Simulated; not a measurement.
# BaMn2Cl3, RPBE +U: a self-consistent calculation at fixed positions

Program: an electronic-structure code (development build), plane waves with its own PAW datasets. The cell is a known structure type with other elements put in, then strained and with its atoms displaced. It was generated, and needn't be a real material.

## Input

Lengths are in Å, energies in eV and positions fractional. Keys for the starting density, mixing and convergence are left out.

```yaml
crystal:
  lattice:
    - [0.011025, -0.09546, 4.151888]
    - [-0.012958, -5.234451, 0.117847]
    - [6.543312, 2.68116, -2.117847]
  atoms:
    - { symbol: Ba, position: [0.456784, 0.028212, 0.978182] }
    - { symbol: Mn, position: [0.167365, 0.685758, 0.345731], spin: 4.5 }
    - { symbol: Mn, position: [0.817145, 0.311016, 0.62354], spin: 4.5 }
    - { symbol: Cl, position: [0.198061, 0.238691, 0.397708] }
    - { symbol: Cl, position: [0.822893, 0.72099, 0.566231] }
    - { symbol: Cl, position: [0.011124, 0.514715, 0.009327] }
kpoints:
  mp_grid: { grid: [5, 4, 3], shift: [0.5, 0.5, 0.5] }
magnetization:
  spin_polarized: true
scf:
  occupations: { method: fermi_dirac }
hamiltonian:
  pseudopotentials: { kind: paw }
  xc: rpbe
  hubbard:
    projectors: all-electron-ortho-atomic
    sites: [{ species: Mn, l: d, u_eff: 1.46 }]
    double_counting: amf
basis:
  ecutwfc: 420
```

## Result

- Free energy: -17019.1625 eV per cell, -2836.5271 eV per atom (its zero depends on the PAW datasets)
- Energy extrapolated to zero smearing: -17019.1200 eV per cell
- Valence electrons: 61
- k-points at the start of the run: 30
- Spin: collinear
- Total spin moment of the cell: about 7.3 μB

Electrons near each atom are the smooth valence density's integral over a sphere (radii in Å: Ba 1.40, Mn 1.40, Cl 1.28). The spheres may overlap, only waves up to 11 Å⁻¹ are summed, and the values aren't ionic charges. The spin moments are the program's own, from other spheres that don't overlap.

| Atom | Electrons | Spin moment, μB |
|---|---|---|
| Ba 1 | 7.37 | -0.12 |
| Mn 2 | 14.28 | 3.27 |
| Mn 3 | 14.13 | 3.40 |
| Cl 4 | 6.30 | 0.06 |
| Cl 5 | 6.33 | 0.04 |
| Cl 6 | 6.37 | 0.03 |

Long-wave Fourier components of the smooth valence density, as its integral over the cell times exp(-iG·r), in electrons:

| h k l | d, Å | Re | Im |
|---|---|---|---|
| 0 0 1 | 6.542 | -14.3 | -2.17 |
| 0 1 -1 | 4.865 | -5.30 | -0.69 |
| 0 1 0 | 4.848 | -9.65 | -0.81 |
| 1 0 0 | 3.961 | 14.2 | -1.42 |
| 1 0 -1 | 3.949 | 10.3 | -1.44 |
| 0 1 -2 | 3.358 | 13.7 | -5.11 |
| 0 1 1 | 3.341 | 17.6 | 1.82 |
| 1 1 -1 | 3.325 | -22.3 | 1.00 |
| 0 0 2 | 3.271 | 7.55 | 0.72 |
| 1 -1 0 | 3.181 | -21.8 | -3.86 |
| 1 0 1 | 3.014 | -25.6 | -5.09 |
| 1 0 -2 | 2.998 | -23.7 | 4.30 |
| 1 1 0 | 2.965 | 0.20 | 0.72 |
| 1 1 -2 | 2.963 | 1.30 | -0.24 |

This state isn't known to be the ground state.
